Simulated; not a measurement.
# Yb2Cu2Co6, PBE: a self-consistent calculation at fixed positions

Program: an electronic-structure code (development build), plane waves with its own PAW datasets. The cell is a known structure type with other elements put in, at an estimated volume. It was generated, and needn't be a real material.

## Input

Lengths are in Å, energies in eV and positions fractional. Keys for the starting density, mixing and convergence are left out.

```yaml
crystal:
  lattice:
    - [0.0, 3.7683473, 0.0]
    - [5.2917572, -1.88417316, 0.0]
    - [2.67909352, 0.0, -7.0401817]
  atoms:
    - { symbol: Yb, position: [0.0, 0.0, 0.5] }
    - { symbol: Yb, position: [0.0, 0.0, 0.0] }
    - { symbol: Cu, position: [0.3893, 0.7786, 0.8058] }
    - { symbol: Cu, position: [0.6107, 0.2214, 0.1942] }
    - { symbol: Co, position: [0.7504, 0.5008, 0.875] }
    - { symbol: Co, position: [0.2496, 0.4992, 0.125] }
    - { symbol: Co, position: [0.25, 0.5, 0.6249] }
    - { symbol: Co, position: [0.75, 0.5, 0.3751] }
    - { symbol: Co, position: [0.389, 0.778, 0.3053] }
    - { symbol: Co, position: [0.611, 0.222, 0.6947] }
kpoints:
  mp_grid: { grid: [5, 4, 3], shift: [0.0, 0.0, 0.0] }
magnetization:
  spin_polarized: true
scf:
  occupations: { method: tetrahedron }
hamiltonian:
  pseudopotentials: { kind: paw }
  xc: pbe
basis:
  ecutwfc: 420
```

## Result

- Free energy: -71595.6843 eV per cell, -7159.5684 eV per atom (its zero depends on the PAW datasets)
- Valence electrons: 188
- k-points at the start of the run: 31
- Spin: collinear
- Total spin moment of the cell: about 9.4 μB

Electrons near each atom are the smooth valence density's integral over a sphere (radii in Å: Yb 1.40, Cu 1.40, Co 1.39). The spheres may overlap, only waves up to 11 Å⁻¹ are summed, and the values aren't ionic charges. The spin moments are the program's own, from other spheres that don't overlap.

| Atom | Electrons | Spin moment, μB |
|---|---|---|
| Yb 1 | 22.18 | 0.22 |
| Yb 2 | 22.18 | 0.22 |
| Cu 3 | 19.14 | 0.15 |
| Cu 4 | 19.14 | 0.15 |
| Co 5 | 16.80 | 1.46 |
| Co 6 | 16.80 | 1.46 |
| Co 7 | 16.82 | 1.60 |
| Co 8 | 16.82 | 1.60 |
| Co 9 | 17.03 | 1.52 |
| Co 10 | 17.03 | 1.52 |

Long-wave Fourier components of the smooth valence density, as its integral over the cell times exp(-iG·r), in electrons:

| h k l | d, Å | Re | Im |
|---|---|---|---|
| 0 0 1 | 7.040 | 1.46 | 0.00 |
| 0 1 1 | 4.961 | -3.43 | 0.00 |
| 0 1 0 | 4.946 | -8.04 | 0.00 |
| 1 0 0 | 3.522 | -8.75 | 0.00 |
| 1 -1 0 | 3.522 | -8.75 | 0.00 |
| 0 0 2 | 3.520 | -8.71 | 0.00 |
| 0 1 2 | 3.520 | -9.05 | 0.00 |
| 0 1 -1 | 3.503 | 3.99 | 0.00 |
| 1 0 1 | 3.322 | 1.22 | 0.00 |
| 1 -1 -1 | 3.322 | 1.22 | 0.00 |
| 1 0 -1 | 3.001 | -3.34 | 0.00 |
| 1 -1 1 | 3.001 | -3.34 | 0.00 |
| 1 0 2 | 2.664 | 34.2 | 0.00 |
| 1 -1 -2 | 2.664 | 34.2 | 0.00 |

This state isn't known to be the ground state.
